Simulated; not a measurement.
# Nb6Ga2, a composed functional +U: a self-consistent calculation at fixed positions

Program: an electronic-structure code (development build), plane waves with its own PAW datasets. The cell matches entry 1522559 of the Crystallography Open Database, at 1.020 times its volume per atom.

## Input

Lengths are in Å, energies in eV and positions fractional. Keys for the starting density, mixing and convergence are left out.

```yaml
crystal:
  lattice:
    - [5.197869, 0.0, 0.0]
    - [0.0, 5.197869, 0.0]
    - [0.0, 0.0, 5.197869]
  atoms:
    - { symbol: Nb, position: [0.25, 0.0, 0.5] }
    - { symbol: Nb, position: [0.5, 0.75, 0.0] }
    - { symbol: Nb, position: [0.75, 0.0, 0.5] }
    - { symbol: Nb, position: [0.5, 0.25, 0.0] }
    - { symbol: Nb, position: [0.0, 0.5, 0.75] }
    - { symbol: Nb, position: [0.0, 0.5, 0.25] }
    - { symbol: Ga, position: [0.0, 0.0, 0.0] }
    - { symbol: Ga, position: [0.5, 0.5, 0.5] }
kpoints:
  mp_grid: { grid: [4, 4, 4], shift: [0.0, 0.0, 0.0] }
magnetization:
  spin_polarized: false
scf:
  occupations: { method: fermi_dirac }
  lower_state_search: "off"
hamiltonian:
  pseudopotentials: { kind: paw }
  xc: { exchange: slater, correlation: lda }
  hubbard:
    projectors: all-electron-ortho-atomic
    sites: [{ species: Ga, l: d, u_eff: 5.86 }]
basis:
  ecutwfc: 420
```

## Result

- Free energy: -34071.0181 eV per cell, -4258.8773 eV per atom (its zero depends on the PAW datasets)
- Energy extrapolated to zero smearing: -34070.8314 eV per cell
- Valence electrons: 104
- k-points at the start of the run: 10
- Spin: not polarised

Electrons near each atom are the smooth valence density's integral over a sphere (radii in Å: Nb 1.40, Ga 1.40). The spheres may overlap, only waves up to 11 Å⁻¹ are summed, and the values aren't ionic charges.

| Atom | Electrons |
|---|---|
| Nb 1 | 11.44 |
| Nb 2 | 11.44 |
| Nb 3 | 11.44 |
| Nb 4 | 11.44 |
| Nb 5 | 11.44 |
| Nb 6 | 11.44 |
| Ga 7 | 12.31 |
| Ga 8 | 12.31 |

Eigenvalues of the Hubbard occupation matrices (for one spin):

- Ga 7 3d: 1.00 1.00 1.00 1.00 1.00
- Ga 8 3d: 1.00 1.00 1.00 1.00 1.00

Long-wave Fourier components of the smooth valence density, as its integral over the cell times exp(-iG·r), in electrons:

| h k l | d, Å | Re | Im |
|---|---|---|---|
| 0 1 1 | 3.675 | 3.59 | 0.00 |
| 0 1 -1 | 3.675 | 3.59 | 0.00 |
| 1 0 1 | 3.675 | 3.59 | 0.00 |
| 1 0 -1 | 3.675 | 3.59 | 0.00 |
| 1 1 0 | 3.675 | 3.59 | 0.00 |
| 1 -1 0 | 3.675 | 3.59 | 0.00 |
| 0 0 2 | 2.599 | 28.1 | 0.00 |
| 0 2 0 | 2.599 | 28.1 | 0.00 |
| 2 0 0 | 2.599 | 28.1 | 0.00 |
| 0 1 2 | 2.325 | 19.2 | 0.00 |
| 0 1 -2 | 2.325 | 19.2 | 0.00 |
| 0 2 1 | 2.325 | -19.2 | 0.00 |
| 0 2 -1 | 2.325 | -19.2 | 0.00 |
| 1 0 2 | 2.325 | -19.2 | 0.00 |

This state isn't known to be the ground state.
